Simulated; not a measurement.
# Cu2ZnSnS4, a composed functional: a self-consistent calculation at fixed positions

Program: an electronic-structure code (development build), plane waves with its own PAW datasets. The cell matches entry 4328658 of the Crystallography Open Database, at 0.980 times its volume per atom.

## Input

Lengths are in Å, energies in eV and positions fractional. Keys for the starting density, mixing and convergence are left out.

```yaml
crystal:
  lattice:
    - [0.0, 5.397547, 0.0]
    - [5.397547, 0.0, 0.0]
    - [2.698774, 2.698774, -5.388211]
  atoms:
    - { symbol: Cu, position: [0.0, 0.0, 0.0] }
    - { symbol: Cu, position: [0.75, 0.25, 0.5] }
    - { symbol: Zn, position: [0.25, 0.75, 0.5] }
    - { symbol: Sn, position: [0.5, 0.5, 0.0] }
    - { symbol: S, position: [0.37161, 0.88441, 0.74358] }
    - { symbol: S, position: [0.11559, 0.11519, 0.25642] }
    - { symbol: S, position: [0.88481, 0.37201, 0.74358] }
    - { symbol: S, position: [0.62799, 0.62839, 0.25642] }
kpoints:
  mp_grid: { grid: [4, 4, 4], shift: [0.0, 0.0, 0.5] }
magnetization:
  spin_polarized: false
scf:
  occupations: { method: gaussian, width: 0.264 }
  lower_state_search: "off"
hamiltonian:
  pseudopotentials: { kind: paw }
  xc:
    exchange: { pbe: { weight: 1.0, kappa: 0.746, mu: 0.2688 } }
    correlation: pbesol
basis:
  ecutwfc: 420
```

## Result

- Free energy: -26373.3075 eV per cell, -3296.6634 eV per atom (its zero depends on the PAW datasets)
- Energy extrapolated to zero smearing: -26373.3072 eV per cell
- Valence electrons: 88
- k-points at the start of the run: 12
- Spin: not polarised

Electrons near each atom are the smooth valence density's integral over a sphere (radii in Å: Cu 1.40, Zn 1.40, Sn 1.40, S 1.32). The spheres may overlap, only waves up to 11 Å⁻¹ are summed, and the values aren't ionic charges.

| Atom | Electrons |
|---|---|
| Cu 1 | 18.75 |
| Cu 2 | 18.75 |
| Zn 3 | 11.56 |
| Sn 4 | 12.46 |
| S 5 | 5.50 |
| S 6 | 5.50 |
| S 7 | 5.50 |
| S 8 | 5.50 |

Long-wave Fourier components of the smooth valence density, as its integral over the cell times exp(-iG·r), in electrons:

| h k l | d, Å | Re | Im |
|---|---|---|---|
| 0 0 1 | 5.388 | 0.13 | 0.00 |
| 0 1 1 | 4.826 | 6.59 | 6.76 |
| 1 0 1 | 4.826 | 6.59 | -6.76 |
| 0 1 0 | 4.826 | 6.59 | -6.76 |
| 1 0 0 | 4.826 | 6.59 | 6.76 |
| 1 1 1 | 3.817 | 0.17 | 0.00 |
| 1 -1 0 | 3.817 | 0.17 | 0.00 |
| 1 1 2 | 3.115 | 46.6 | 11.3 |
| 1 -1 1 | 3.115 | 46.6 | -11.3 |
| 1 -1 -1 | 3.115 | 46.6 | 11.3 |
| 1 1 0 | 3.115 | 46.6 | -11.3 |
| 0 1 2 | 2.990 | 6.26 | -6.20 |
| 0 1 -1 | 2.990 | 6.26 | 6.20 |
| 1 0 2 | 2.990 | 6.26 | 6.20 |

This state isn't known to be the ground state.
